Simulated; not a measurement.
# Pt6Eu2Ge2, r2SCAN: a self-consistent calculation at fixed positions

Program: an electronic-structure code (development build), plane waves with its own PAW datasets. The cell is a known structure type with other elements put in, at an estimated volume. It was generated, and needn't be a real material.

## Input

Lengths are in Å, energies in eV and positions fractional. Keys for the starting density, mixing and convergence are left out.

```yaml
crystal:
  lattice:
    - [5.774564, 0.0, 0.0]
    - [0.0, 5.774564, 0.0]
    - [0.0, 0.0, 5.449213]
  atoms:
    - { symbol: Pt, position: [0.0, 0.5, 0.1451] }
    - { symbol: Pt, position: [0.5, 0.0, 0.8549] }
    - { symbol: Pt, position: [0.25, 0.25, 0.5] }
    - { symbol: Pt, position: [0.25, 0.75, 0.5] }
    - { symbol: Pt, position: [0.75, 0.75, 0.5] }
    - { symbol: Pt, position: [0.75, 0.25, 0.5] }
    - { symbol: Eu, position: [0.0, 0.0, 0.0] }
    - { symbol: Eu, position: [0.5, 0.5, 0.0] }
    - { symbol: Ge, position: [0.0, 0.5, 0.7211] }
    - { symbol: Ge, position: [0.5, 0.0, 0.2789] }
kpoints:
  mp_grid: { grid: [3, 3, 4], shift: [0.5, 0.5, 0.0] }
magnetization:
  spin_polarized: false
scf:
  occupations: { method: fermi_dirac }
  lower_state_search: standard
hamiltonian:
  pseudopotentials: { kind: paw }
  xc: r2scan
basis:
  ecutwfc: 500
```

## Result

- Free energy: -101380.9611 eV per cell, -10138.0961 eV per atom (its zero depends on the PAW datasets)
- Energy extrapolated to zero smearing: -101380.8387 eV per cell
- Valence electrons: 170
- k-points at the start of the run: 19 (the crystal's symmetry wasn't imposed)
- Spin: not polarised

Electrons near each atom are the smooth valence density's integral over a sphere (radii in Å: Pt 1.40, Eu 1.40, Ge 1.40). The spheres may overlap, only waves up to 11 Å⁻¹ are summed, and the values aren't ionic charges.

| Atom | Electrons |
|---|---|
| Pt 1 | 17.21 |
| Pt 2 | 17.21 |
| Pt 3 | 17.16 |
| Pt 4 | 17.16 |
| Pt 5 | 17.16 |
| Pt 6 | 17.16 |
| Eu 7 | 14.72 |
| Eu 8 | 14.72 |
| Ge 9 | 13.95 |
| Ge 10 | 13.95 |

Long-wave Fourier components of the smooth valence density, as its integral over the cell times exp(-iG·r), in electrons:

| h k l | d, Å | Re | Im |
|---|---|---|---|
| 0 0 1 | 5.449 | -19.2 | 0.00 |
| 1 1 0 | 4.083 | -25.5 | 0.00 |
| 1 -1 0 | 4.083 | -25.5 | 0.00 |
| 0 1 1 | 3.963 | 0.00 | -0.66 |
| 0 1 -1 | 3.963 | 0.00 | 0.66 |
| 1 0 1 | 3.963 | 0.00 | 0.66 |
| 1 0 -1 | 3.963 | 0.00 | -0.66 |
| 1 1 1 | 3.268 | 9.59 | 0.00 |
| 1 1 -1 | 3.268 | 9.59 | 0.00 |
| 1 -1 1 | 3.268 | 9.59 | 0.00 |
| 1 -1 -1 | 3.268 | 9.59 | 0.00 |
| 0 2 0 | 2.887 | 16.4 | 0.01 |
| 2 0 0 | 2.887 | 16.4 | -0.01 |
| 0 0 2 | 2.725 | 35.2 | 0.00 |

This state isn't known to be the ground state.
